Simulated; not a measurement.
# CeSe2Rb, a composed functional: a self-consistent calculation at fixed positions

Program: an electronic-structure code (development build), plane waves with its own PAW datasets. The cell is a known structure type with other elements put in, then strained and with its atoms displaced. It was generated, and needn't be a real material.

## Input

Lengths are in Å, energies in eV and positions fractional. Keys for the starting density, mixing and convergence are left out.

```yaml
crystal:
  lattice:
    - [2.211708, 3.628865, 0.052903]
    - [-2.247294, 3.649411, 0.074083]
    - [-0.026106, -2.294662, 8.062161]
  atoms:
    - { symbol: Ce, position: [0.503472, 0.504456, 0.502604], spin: 1.0 }
    - { symbol: Se, position: [0.208313, 0.232478, 0.71138] }
    - { symbol: Se, position: [0.782313, 0.78162, 0.291874] }
    - { symbol: Rb, position: [0.006069, 0.982865, 0.002134] }
kpoints:
  mp_grid: { grid: [3, 3, 1], shift: [0, 0, 0] }
magnetization:
  spin_polarized: true
scf:
  occupations: { method: fermi_dirac, width: 0.02 }
hamiltonian:
  pseudopotentials: { kind: paw }
  xc: { exchange: pbe, correlation: pbe, exx: { coeff: 0.142 } }
basis:
  ecutwfc: 420
```

## Result

The hybrid ran on the mesh above. Its free energy and density were then corrected to a 5×5×3 mesh, by adding the change that a PBE run showed between the two meshes.

- Free energy: -20792.4646 eV per cell, -5198.1161 eV per atom (its zero depends on the PAW datasets)
- Valence electrons: 53
- k-points at the start of the run: 5
- Spin: collinear
- Total spin moment of the cell: about 1.0 μB

Electrons near each atom are the smooth valence density's integral over a sphere (radii in Å: Ce 1.40, Se 1.40, Rb 1.40). The spheres may overlap, only waves up to 11 Å⁻¹ are summed, and the values aren't ionic charges. The spin moments are the program's own, from other spheres that don't overlap.

| Atom | Electrons | Spin moment, μB |
|---|---|---|
| Ce 1 | 9.22 | 0.99 |
| Se 2 | 15.12 | -0.02 |
| Se 3 | 15.11 | -0.02 |
| Rb 4 | 7.49 | 0.00 |

Long-wave Fourier components of the smooth valence density, as its integral over the cell times exp(-iG·r), in electrons:

| h k l | d, Å | Re | Im |
|---|---|---|---|
| 0 0 1 | 8.101 | -9.98 | 0.14 |
| 0 0 2 | 4.050 | -10.2 | 0.09 |
| 0 1 0 | 3.786 | 2.94 | 0.58 |
| 1 0 0 | 3.746 | 4.90 | 0.10 |
| 0 1 -1 | 3.616 | -13.3 | 1.38 |
| 1 0 -1 | 3.605 | -13.4 | -1.14 |
| 1 1 -1 | 3.580 | -4.01 | 0.63 |
| 1 1 0 | 3.517 | -11.6 | 0.39 |
| 0 1 1 | 3.270 | 31.1 | -0.96 |
| 1 0 1 | 3.227 | 30.0 | -0.04 |
| 1 1 -2 | 3.076 | 31.2 | 0.46 |
| 1 0 -2 | 2.973 | 5.50 | 0.20 |
| 0 1 -2 | 2.966 | 7.07 | 0.35 |
| 1 1 1 | 2.960 | 12.5 | 0.21 |

This state isn't known to be the ground state. An open f shell has many self-consistent states, and a run often ends in a higher one.
